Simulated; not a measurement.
# ScSrO3, LDA: a self-consistent calculation at fixed positions

Program: an electronic-structure code (development build), plane waves with its own PAW datasets. The cell is a known structure type with other elements put in, at an estimated volume, with no exact symmetry. It was generated, and needn't be a real material.

## Input

Lengths are in Å, energies in eV and positions fractional. Keys for the starting density, mixing and convergence are left out.

```yaml
crystal:
  lattice:
    - [4.1010212, -0.00246136, -0.01453091]
    - [-0.00246136, 4.13405185, -0.00944411]
    - [-0.01453091, -0.00944411, 4.15453747]
  atoms:
    - { symbol: Sc, position: [0.021598, 0.972989, 0.013468] }
    - { symbol: Sr, position: [0.479884, 0.494382, 0.524236] }
    - { symbol: O, position: [0.486844, 0.990114, 0.99587] }
    - { symbol: O, position: [0.007199, 0.492413, 0.011215] }
    - { symbol: O, position: [0.982236, 0.994859, 0.504322] }
kpoints:
  mp_grid: { grid: [5, 4, 4], shift: [0.0, 0.0, 0.0] }
magnetization:
  spin_polarized: false
scf:
  occupations: { method: tetrahedron }
  lower_state_search: "off"
hamiltonian:
  pseudopotentials: { kind: paw }
  xc: lda
basis:
  ecutwfc: 420
```

## Result

- Free energy: -7205.5390 eV per cell, -1441.1078 eV per atom (its zero depends on the PAW datasets)
- Valence electrons: 39
- k-points at the start of the run: 42
- Spin: not polarised

Electrons near each atom are the smooth valence density's integral over a sphere (radii in Å: Sc 1.40, Sr 1.40, O 0.95). The spheres may overlap, only waves up to 11 Å⁻¹ are summed, and the values aren't ionic charges.

| Atom | Electrons |
|---|---|
| Sc 1 | 10.47 |
| Sr 2 | 7.96 |
| O 3 | 5.60 |
| O 4 | 5.58 |
| O 5 | 5.56 |

Long-wave Fourier components of the smooth valence density, as its integral over the cell times exp(-iG·r), in electrons:

| h k l | d, Å | Re | Im |
|---|---|---|---|
| 0 0 1 | 4.154 | 6.89 | 0.20 |
| 0 1 0 | 4.134 | 6.74 | 1.36 |
| 1 0 0 | 4.101 | 6.80 | -1.94 |
| 0 1 -1 | 2.937 | 6.06 | 1.79 |
| 1 0 -1 | 2.929 | 6.14 | 0.16 |
| 0 1 1 | 2.924 | 6.20 | 0.47 |
| 1 -1 0 | 2.913 | 5.93 | -0.79 |
| 1 1 0 | 2.910 | 6.16 | 0.92 |
| 1 0 1 | 2.908 | 6.09 | -2.84 |
| 1 1 -1 | 2.393 | -9.18 | -1.77 |
| 1 -1 -1 | 2.387 | -9.37 | -2.22 |
| 1 -1 1 | 2.383 | -9.66 | -1.51 |
| 1 1 1 | 2.374 | -9.21 | -1.10 |
| 0 0 2 | 2.077 | 16.0 | -1.92 |

This state isn't known to be the ground state.
